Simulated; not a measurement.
# CuCeP2S2, r2SCAN: a self-consistent calculation at fixed positions

Program: an electronic-structure code (development build), plane waves with its own PAW datasets. The cell is a crystal's, with a point defect. It was generated, and needn't be a real material.

## Input

Lengths are in Å, energies in eV and positions fractional. Keys for the starting density, mixing and convergence are left out.

```yaml
crystal:
  lattice:
    - [-0.062758, 0.021245, 4.830725]
    - [3.627316, 0.088222, -0.045664]
    - [1.997463, 6.189425, -2.411487]
  atoms:
    - { symbol: Cu, position: [0.625374, 0.889517, 0.234091] }
    - { symbol: Ce, position: [0.403532, 0.135205, 0.766667] }
    - { symbol: P, position: [0.247049, 0.478194, 0.017666] }
    - { symbol: P, position: [0.779117, 0.484998, 0.011098] }
    - { symbol: S, position: [0.21865, 0.789183, 0.427399] }
    - { symbol: S, position: [0.800539, 0.174142, 0.601059] }
kpoints:
  mp_grid: { grid: [4, 5, 3], shift: [0.0, 0.0, 0.5] }
magnetization:
  spin_polarized: false
scf:
  occupations: { method: fermi_dirac, width: 0.1012 }
  lower_state_search: standard
hamiltonian:
  pseudopotentials: { kind: paw }
  xc: r2scan
basis:
  ecutwfc: 500
```

## Result

- Free energy: -16552.5123 eV per cell, -2758.7520 eV per atom (its zero depends on the PAW datasets)
- Energy extrapolated to zero smearing: -16552.4302 eV per cell
- Valence electrons: 53
- k-points at the start of the run: 31
- Spin: not polarised

Electrons near each atom are the smooth valence density's integral over a sphere (radii in Å: Cu 1.40, Ce 1.40, P 1.39, S 1.32). The spheres may overlap, only waves up to 11 Å⁻¹ are summed, and the values aren't ionic charges.

| Atom | Electrons |
|---|---|
| Cu 1 | 18.36 |
| Ce 2 | 9.66 |
| P 3 | 4.62 |
| P 4 | 4.69 |
| S 5 | 5.25 |
| S 6 | 5.30 |

Long-wave Fourier components of the smooth valence density, as its integral over the cell times exp(-iG·r), in electrons:

| h k l | d, Å | Re | Im |
|---|---|---|---|
| 0 0 1 | 6.150 | 2.05 | -8.22 |
| 1 0 0 | 4.510 | -15.2 | 7.28 |
| 1 0 -1 | 4.481 | -14.7 | -4.65 |
| 0 1 1 | 3.523 | 12.4 | -7.57 |
| 0 1 0 | 3.430 | 13.3 | 5.33 |
| 1 0 1 | 3.141 | 7.86 | 7.74 |
| 1 0 -2 | 3.111 | 7.70 | -9.27 |
| 0 0 2 | 3.075 | -12.9 | -3.01 |
| 1 -1 -1 | 2.935 | -14.0 | -0.20 |
| 1 1 0 | 2.863 | -13.7 | 2.62 |
| 0 1 2 | 2.784 | -16.5 | -7.26 |
| 1 -1 -2 | 2.684 | -5.89 | -10.1 |
| 0 1 -1 | 2.651 | -15.6 | 7.73 |
| 1 1 1 | 2.641 | -5.18 | 10.5 |

This state isn't known to be the ground state.
